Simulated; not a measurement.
# RbSe, PBE: a self-consistent calculation at fixed positions

Program: an electronic-structure code (development build), plane waves with its own PAW datasets. The cell is a known structure type with other elements put in, at an estimated volume. It was generated, and needn't be a real material.

## Input

Lengths are in Å, energies in eV and positions fractional. Keys for the starting density, mixing and convergence are left out.

```yaml
crystal:
  lattice:
    - [0.0, 3.267106, 3.267106]
    - [3.267106, 0.0, 3.267106]
    - [3.267106, 3.267106, 0.0]
  atoms:
    - { symbol: Rb, position: [0.0, 0.0, 0.0] }
    - { symbol: Se, position: [0.25, 0.25, 0.25] }
kpoints:
  mp_grid: { grid: [5, 5, 5], shift: [0.0, 0.0, 0.0] }
magnetization:
  spin_polarized: false
scf:
  occupations: { method: cold, width: 0.0383 }
  lower_state_search: "off"
hamiltonian:
  pseudopotentials: { kind: paw }
  xc: pbe
basis:
  ecutwfc: 420
```

## Result

- Free energy: -8735.6825 eV per cell, -4367.8413 eV per atom (its zero depends on the PAW datasets)
- Energy extrapolated to zero smearing: -8735.6830 eV per cell
- Valence electrons: 25
- k-points at the start of the run: 10
- Spin: not polarised

Electrons near each atom are the smooth valence density's integral over a sphere (radii in Å: Rb 1.40, Se 1.40). The spheres may overlap, only waves up to 11 Å⁻¹ are summed, and the values aren't ionic charges.

| Atom | Electrons |
|---|---|
| Rb 1 | 7.63 |
| Se 2 | 14.90 |

Long-wave Fourier components of the smooth valence density, as the integral over the cell of the density times exp(-iG·r), in electrons:

| h k l | d, Å | Re | Im |
|---|---|---|---|
| 0 0 1 | 3.772 | 5.31 | -12.5 |
| 0 1 0 | 3.772 | 5.31 | -12.5 |
| 1 0 0 | 3.772 | 5.31 | -12.5 |
| 1 1 1 | 3.772 | 5.31 | 12.5 |
| 0 1 1 | 3.267 | -6.84 | 0.00 |
| 1 0 1 | 3.267 | -6.84 | 0.00 |
| 1 1 0 | 3.267 | -6.84 | 0.00 |
| 0 1 -1 | 2.310 | 11.6 | 0.00 |
| 1 0 -1 | 2.310 | 11.6 | 0.00 |
| 1 1 2 | 2.310 | 11.6 | 0.00 |
| 1 2 1 | 2.310 | 11.6 | 0.00 |
| 1 -1 0 | 2.310 | 11.6 | 0.00 |
| 2 1 1 | 2.310 | 11.6 | 0.00 |
| 1 2 2 | 1.970 | 1.75 | -7.64 |

This state isn't known to be the ground state.
